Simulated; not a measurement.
# HDyRh3, r2SCAN: a self-consistent calculation at fixed positions

Program: an electronic-structure code (development build), plane waves with its own PAW datasets. The cell is a known structure type with other elements put in, at an estimated volume. It was generated, and needn't be a real material.

## Input

Lengths are in Å, energies in eV and positions fractional. Keys for the starting density, mixing and convergence are left out.

```yaml
crystal:
  lattice:
    - [4.214571, 0.0, 0.0]
    - [0.0, 4.214571, 0.0]
    - [0.0, 0.0, 4.214571]
  atoms:
    - { symbol: H, position: [0.5, 0.5, 0.5] }
    - { symbol: Dy, position: [0.0, 0.0, 0.0] }
    - { symbol: Rh, position: [0.0, 0.5, 0.5] }
    - { symbol: Rh, position: [0.5, 0.0, 0.5] }
    - { symbol: Rh, position: [0.5, 0.5, 0.0] }
kpoints:
  mp_grid: { grid: [4, 4, 4], shift: [0.0, 0.0, 0.0] }
magnetization:
  spin_polarized: false
scf:
  occupations: { method: fermi_dirac }
  lower_state_search: standard
hamiltonian:
  pseudopotentials: { kind: paw }
  xc: r2scan
basis:
  ecutwfc: 500
```

## Result

- Free energy: -29877.1154 eV per cell, -5975.4231 eV per atom (its zero depends on the PAW datasets)
- Energy extrapolated to zero smearing: -29876.9454 eV per cell
- Valence electrons: 72
- k-points at the start of the run: 36 (the crystal's symmetry wasn't imposed)
- Spin: not polarised

Electrons near each atom are the smooth valence density's integral over a sphere (radii in Å: H 0.66, Dy 1.40, Rh 1.40). The spheres may overlap, only waves up to 11 Å⁻¹ are summed, and the values aren't ionic charges.

| Atom | Electrons |
|---|---|
| H 1 | 0.59 |
| Dy 2 | 17.92 |
| Rh 3 | 16.15 |
| Rh 4 | 16.15 |
| Rh 5 | 16.15 |

Long-wave Fourier components of the smooth valence density, as its integral over the cell times exp(-iG·r), in electrons:

| h k l | d, Å | Re | Im |
|---|---|---|---|
| 0 0 1 | 4.215 | 1.28 | 0.00 |
| 0 1 0 | 4.215 | 1.28 | 0.00 |
| 1 0 0 | 4.215 | 1.28 | 0.00 |
| 0 1 1 | 2.980 | 2.41 | 0.00 |
| 0 1 -1 | 2.980 | 2.41 | 0.00 |
| 1 0 1 | 2.980 | 2.41 | 0.00 |
| 1 0 -1 | 2.980 | 2.41 | 0.00 |
| 1 1 0 | 2.980 | 2.41 | 0.00 |
| 1 -1 0 | 2.980 | 2.41 | 0.00 |
| 1 1 1 | 2.433 | 36.1 | 0.00 |
| 1 1 -1 | 2.433 | 36.1 | 0.00 |
| 1 -1 1 | 2.433 | 36.1 | 0.00 |
| 1 -1 -1 | 2.433 | 36.1 | 0.00 |
| 0 0 2 | 2.107 | 31.2 | 0.00 |

This state isn't known to be the ground state.
